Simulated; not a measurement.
# O2Bi2F2Ca2Si2P2La, r2SCAN: a self-consistent calculation at fixed positions

Program: an electronic-structure code (development build), plane waves with its own PAW datasets. The cell is a stack of two films. It was generated, and needn't be a real material.

## Input

Lengths are in Å, energies in eV and positions fractional. Keys for the starting density, mixing and convergence are left out.

```yaml
crystal:
  lattice:
    - [4.042943, -0.044056, -0.064223]
    - [0.044056, -4.225109, -0.082038]
    - [-0.28285, 0.361312, 17.976178]
  atoms:
    - { symbol: O, position: [0.298272, 0.438769, 0.51152] }
    - { symbol: O, position: [0.764847, 0.974822, 0.496318] }
    - { symbol: Bi, position: [0.781213, 0.473217, 0.43774] }
    - { symbol: Bi, position: [0.323044, 0.989729, 0.564026] }
    - { symbol: F, position: [0.328017, 0.47742, 0.170425] }
    - { symbol: F, position: [0.800164, 0.016309, 0.15847] }
    - { symbol: Ca, position: [0.817514, 0.459174, 0.243645] }
    - { symbol: Ca, position: [0.308149, 0.970049, 0.09713] }
    - { symbol: Si, position: [0.502842, 0.529352, 0.875511] }
    - { symbol: Si, position: [0.48659, 0.500175, 0.709284] }
    - { symbol: P, position: [0.513809, 0.023572, 0.959044] }
    - { symbol: P, position: [0.000741, 0.568314, 0.958025] }
    - { symbol: La, position: [0.00715, 0.004474, 0.795986] }
kpoints:
  mp_grid: { grid: [5, 4, 1], shift: [0.5, 0.0, 0.5] }
magnetization:
  spin_polarized: false
scf:
  occupations: { method: fermi_dirac }
  lower_state_search: "off"
hamiltonian:
  pseudopotentials: { kind: paw }
  xc: r2scan
basis:
  ecutwfc: 500
```

## Result

- Free energy: -40286.4599 eV per cell, -3098.9585 eV per atom (its zero depends on the PAW datasets)
- Energy extrapolated to zero smearing: -40286.3390 eV per cell
- Valence electrons: 105
- k-points at the start of the run: 11
- Spin: not polarised

Electrons near each atom are the smooth valence density's integral over a sphere (radii in Å: O 0.95, Bi 1.40, F 0.96, Ca 1.40, Si 1.40, P 1.39, La 1.40). The spheres may overlap, only waves up to 11 Å⁻¹ are summed, and the values aren't ionic charges.

| Atom | Electrons |
|---|---|
| O 1 | 5.64 |
| O 2 | 5.64 |
| Bi 3 | 12.60 |
| Bi 4 | 12.69 |
| F 5 | 6.73 |
| F 6 | 6.75 |
| Ca 7 | 8.30 |
| Ca 8 | 8.44 |
| Si 9 | 3.25 |
| Si 10 | 2.92 |
| P 11 | 4.36 |
| P 12 | 4.31 |
| La 13 | 8.14 |

Long-wave Fourier components of the smooth valence density, as its integral over the cell times exp(-iG·r), in electrons:

| h k l | d, Å | Re | Im |
|---|---|---|---|
| 0 0 1 | 17.959 | -9.27 | -7.63 |
| 0 0 2 | 8.980 | 15.1 | -10.5 |
| 0 0 3 | 5.986 | -36.8 | 0.61 |
| 0 0 4 | 4.490 | 9.58 | 7.28 |
| 0 1 0 | 4.222 | 2.96 | -3.20 |
| 0 1 -1 | 4.146 | 9.93 | -9.46 |
| 0 1 1 | 4.075 | 3.07 | 15.8 |
| 1 0 0 | 4.041 | -2.29 | 1.00 |
| 1 0 -1 | 3.969 | -8.77 | -4.52 |
| 1 0 1 | 3.916 | 12.4 | -5.77 |
| 0 1 -2 | 3.879 | 6.47 | 18.5 |
| 0 1 2 | 3.765 | 7.21 | -14.7 |
| 1 0 -2 | 3.728 | 9.95 | -15.3 |
| 1 0 2 | 3.643 | -26.0 | 3.30 |

This state isn't known to be the ground state.
